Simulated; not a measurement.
# Cr2Na4F8, r2SCAN: a self-consistent calculation at fixed positions

Program: an electronic-structure code (development build), plane waves with its own PAW datasets. The cell matches entry 7222944 of the Crystallography Open Database, at 1.018 times its volume per atom.

## Input

Lengths are in Å, energies in eV and positions fractional. Keys for the starting density, mixing and convergence are left out.

```yaml
crystal:
  lattice:
    - [3.368364, 0.0, 0.0]
    - [0.0, 9.607082, 0.0]
    - [-0.283383, 0.0, 5.692405]
  atoms:
    - { symbol: Cr, position: [0.0, 0.0, 0.0] }
    - { symbol: Cr, position: [0.0, 0.5, 0.5] }
    - { symbol: Na, position: [0.5128, 0.1826, 0.4272] }
    - { symbol: Na, position: [0.4872, 0.6826, 0.0728] }
    - { symbol: Na, position: [0.4872, 0.8174, 0.5728] }
    - { symbol: Na, position: [0.5128, 0.3174, 0.9272] }
    - { symbol: F, position: [0.5627, 0.4507, 0.2619] }
    - { symbol: F, position: [0.4373, 0.9507, 0.2381] }
    - { symbol: F, position: [0.4373, 0.5493, 0.7381] }
    - { symbol: F, position: [0.5627, 0.0493, 0.7619] }
    - { symbol: F, position: [0.0061, 0.1922, 0.1367] }
    - { symbol: F, position: [0.9939, 0.6922, 0.3633] }
    - { symbol: F, position: [0.9939, 0.8078, 0.8633] }
    - { symbol: F, position: [0.0061, 0.3078, 0.6367] }
kpoints:
  mp_grid: { grid: [5, 2, 3], shift: [0.5, 0.0, 0.5] }
magnetization:
  spin_polarized: false
scf:
  occupations: { method: fermi_dirac }
  lower_state_search: "off"
hamiltonian:
  pseudopotentials: { kind: paw }
  xc: r2scan
basis:
  ecutwfc: 500
```

## Result

- Free energy: -19208.2001 eV per cell, -1372.0143 eV per atom (its zero depends on the PAW datasets)
- Energy extrapolated to zero smearing: -19207.9177 eV per cell
- Valence electrons: 120
- k-points at the start of the run: 16
- Spin: not polarised

Electrons near each atom are the smooth valence density's integral over a sphere (radii in Å: Cr 1.40, Na 1.40, F 0.96). The spheres may overlap, only waves up to 11 Å⁻¹ are summed, and the values aren't ionic charges.

| Atom | Electrons |
|---|---|
| Cr 1 | 13.36 |
| Cr 2 | 13.36 |
| Na 3 | 8.33 |
| Na 4 | 8.33 |
| Na 5 | 8.33 |
| Na 6 | 8.33 |
| F 7 | 6.73 |
| F 8 | 6.73 |
| F 9 | 6.73 |
| F 10 | 6.73 |
| F 11 | 6.75 |
| F 12 | 6.75 |
| F 13 | 6.75 |
| F 14 | 6.75 |

Long-wave Fourier components of the smooth valence density, as its integral over the cell times exp(-iG·r), in electrons:

| h k l | d, Å | Re | Im |
|---|---|---|---|
| 0 1 1 | 4.897 | 19.8 | 0.00 |
| 0 1 -1 | 4.897 | 19.8 | 0.00 |
| 0 2 0 | 4.803 | 4.34 | 0.00 |
| 0 2 1 | 3.671 | -7.64 | 0.00 |
| 0 2 -1 | 3.671 | 7.64 | 0.00 |
| 1 0 0 | 3.364 | -5.98 | 0.00 |
| 1 1 0 | 3.175 | 3.85 | 0.00 |
| 1 -1 0 | 3.175 | -3.85 | 0.00 |
| 0 0 2 | 2.846 | 9.52 | 0.00 |
| 1 1 -1 | 2.830 | 38.9 | 0.00 |
| 1 -1 -1 | 2.830 | 38.9 | 0.00 |
| 0 3 1 | 2.791 | 28.7 | 0.00 |
| 0 3 -1 | 2.791 | 28.7 | 0.00 |
| 1 2 0 | 2.756 | 3.11 | 0.00 |

This state isn't known to be the ground state.
